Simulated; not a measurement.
# YO6Ba2Nb, a composed functional: a self-consistent calculation at fixed positions

Program: an electronic-structure code (development build), plane waves with its own PAW datasets. The cell matches entry 1528502 of the Crystallography Open Database, at 1.004 times its volume per atom.

## Input

Lengths are in Å, energies in eV and positions fractional. Keys for the starting density, mixing and convergence are left out.

```yaml
crystal:
  lattice:
    - [0.0, 4.221214, 4.221214]
    - [4.221214, 0.0, 4.221214]
    - [4.221214, 4.221214, 0.0]
  atoms:
    - { symbol: "Y", position: [0.0, 0.0, 0.0] }
    - { symbol: O, position: [0.7335, 0.2665, 0.2665] }
    - { symbol: O, position: [0.2665, 0.7335, 0.2665] }
    - { symbol: O, position: [0.2665, 0.7335, 0.7335] }
    - { symbol: O, position: [0.7335, 0.2665, 0.7335] }
    - { symbol: O, position: [0.2665, 0.2665, 0.7335] }
    - { symbol: O, position: [0.7335, 0.7335, 0.2665] }
    - { symbol: Ba, position: [0.25, 0.25, 0.25] }
    - { symbol: Ba, position: [0.75, 0.75, 0.75] }
    - { symbol: Nb, position: [0.5, 0.5, 0.5] }
kpoints:
  mp_grid: { grid: [4, 4, 4], shift: [0.0, 0.0, 0.0] }
magnetization:
  spin_polarized: false
scf:
  occupations: { method: fermi_dirac, width: 0.1246 }
  lower_state_search: "off"
hamiltonian:
  pseudopotentials: { kind: paw }
  xc: { exchange: rpw86, correlation: pbe }
basis:
  ecutwfc: 420
```

## Result

- Free energy: -23946.0186 eV per cell, -2394.6019 eV per atom (its zero depends on the PAW datasets)
- Energy extrapolated to zero smearing: -23946.0186 eV per cell
- Valence electrons: 80
- k-points at the start of the run: 8
- Spin: not polarised

Electrons near each atom are the smooth valence density's integral over a sphere (radii in Å: Y 1.40, O 0.95, Ba 1.40, Nb 1.40). The spheres may overlap, only waves up to 11 Å⁻¹ are summed, and the values aren't ionic charges.

| Atom | Electrons |
|---|---|
| Y 1 | 9.13 |
| O 2 | 5.74 |
| O 3 | 5.74 |
| O 4 | 5.74 |
| O 5 | 5.74 |
| O 6 | 5.74 |
| O 7 | 5.74 |
| Ba 8 | 7.35 |
| Ba 9 | 7.35 |
| Nb 10 | 12.18 |

Long-wave Fourier components of the smooth valence density, as its integral over the cell times exp(-iG·r), in electrons:

| h k l | d, Å | Re | Im |
|---|---|---|---|
| 0 0 1 | 4.874 | -5.16 | 0.00 |
| 0 1 0 | 4.874 | -5.16 | 0.00 |
| 1 0 0 | 4.874 | -5.16 | 0.00 |
| 1 1 1 | 4.874 | -5.16 | 0.00 |
| 0 1 1 | 4.221 | 15.9 | 0.00 |
| 1 0 1 | 4.221 | 15.9 | 0.00 |
| 1 1 0 | 4.221 | 15.9 | 0.00 |
| 0 1 -1 | 2.985 | 9.88 | 0.00 |
| 1 0 -1 | 2.985 | 9.88 | 0.00 |
| 1 1 2 | 2.985 | 9.88 | 0.00 |
| 1 2 1 | 2.985 | 9.88 | 0.00 |
| 1 -1 0 | 2.985 | 9.88 | 0.00 |
| 2 1 1 | 2.985 | 9.88 | 0.00 |
| 1 1 -1 | 2.546 | -0.32 | 0.00 |

This state isn't known to be the ground state.
